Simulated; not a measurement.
# N2Mg4F2, PBE: a self-consistent calculation at fixed positions

Program: an electronic-structure code (development build), plane waves with its own PAW datasets. The cell matches entry 1528308 of the Crystallography Open Database, at 0.990 times its volume per atom.

## Input

Lengths are in Å, energies in eV and positions fractional. Keys for the starting density, mixing and convergence are left out.

```yaml
crystal:
  lattice:
    - [0.0, 4.171338, 0.0]
    - [4.171338, 0.0, 0.0]
    - [2.085669, 2.085669, -5.003413]
  atoms:
    - { symbol: "N", position: [0.5, 0.5, 0.0] }
    - { symbol: "N", position: [0.25, 0.75, 0.5] }
    - { symbol: Mg, position: [0.1595, 0.1595, 0.681] }
    - { symbol: Mg, position: [0.9095, 0.4095, 0.181] }
    - { symbol: Mg, position: [0.5905, 0.0905, 0.819] }
    - { symbol: Mg, position: [0.8405, 0.8405, 0.319] }
    - { symbol: F, position: [0.0, 0.0, 0.0] }
    - { symbol: F, position: [0.75, 0.25, 0.5] }
kpoints:
  mp_grid: { grid: [5, 5, 4], shift: [0.5, 0.5, 0.5] }
magnetization:
  spin_polarized: false
scf:
  occupations: { method: fermi_dirac }
  lower_state_search: "off"
hamiltonian:
  pseudopotentials: { kind: paw }
  xc: pbe
basis:
  ecutwfc: 420
```

## Result

- Free energy: -10072.4024 eV per cell, -1259.0503 eV per atom (its zero depends on the PAW datasets)
- Energy extrapolated to zero smearing: -10072.3967 eV per cell
- Valence electrons: 64
- k-points at the start of the run: 30
- Spin: not polarised

Electrons near each atom are the smooth valence density's integral over a sphere (radii in Å: N 1.02, Mg 1.40, F 0.96). The spheres may overlap, only waves up to 11 Å⁻¹ are summed, and the values aren't ionic charges.

| Atom | Electrons |
|---|---|
| N 1 | 4.65 |
| N 2 | 4.65 |
| Mg 3 | 10.65 |
| Mg 4 | 10.65 |
| Mg 5 | 10.65 |
| Mg 6 | 10.65 |
| F 7 | 7.00 |
| F 8 | 7.00 |

Long-wave Fourier components of the smooth valence density, as its integral over the cell times exp(-iG·r), in electrons:

| h k l | d, Å | Re | Im |
|---|---|---|---|
| 0 1 0 | 3.850 | 10.1 | -10.1 |
| 0 1 1 | 3.850 | 10.1 | 10.1 |
| 1 0 0 | 3.850 | 10.1 | 10.1 |
| 1 0 1 | 3.850 | 10.1 | -10.1 |
| 0 1 2 | 2.605 | -11.1 | 11.1 |
| 0 1 -1 | 2.605 | -11.1 | -11.1 |
| 1 0 2 | 2.605 | -11.1 | -11.1 |
| 1 0 -1 | 2.605 | -11.1 | 11.1 |
| 1 1 0 | 2.541 | 4.74 | 0.00 |
| 1 1 2 | 2.541 | 4.74 | 0.00 |
| 1 -1 1 | 2.541 | 4.74 | 0.00 |
| 1 -1 -1 | 2.541 | 4.74 | 0.00 |
| 0 0 2 | 2.502 | -1.42 | 0.00 |
| 0 2 1 | 2.086 | 36.3 | 0.00 |

This state isn't known to be the ground state.
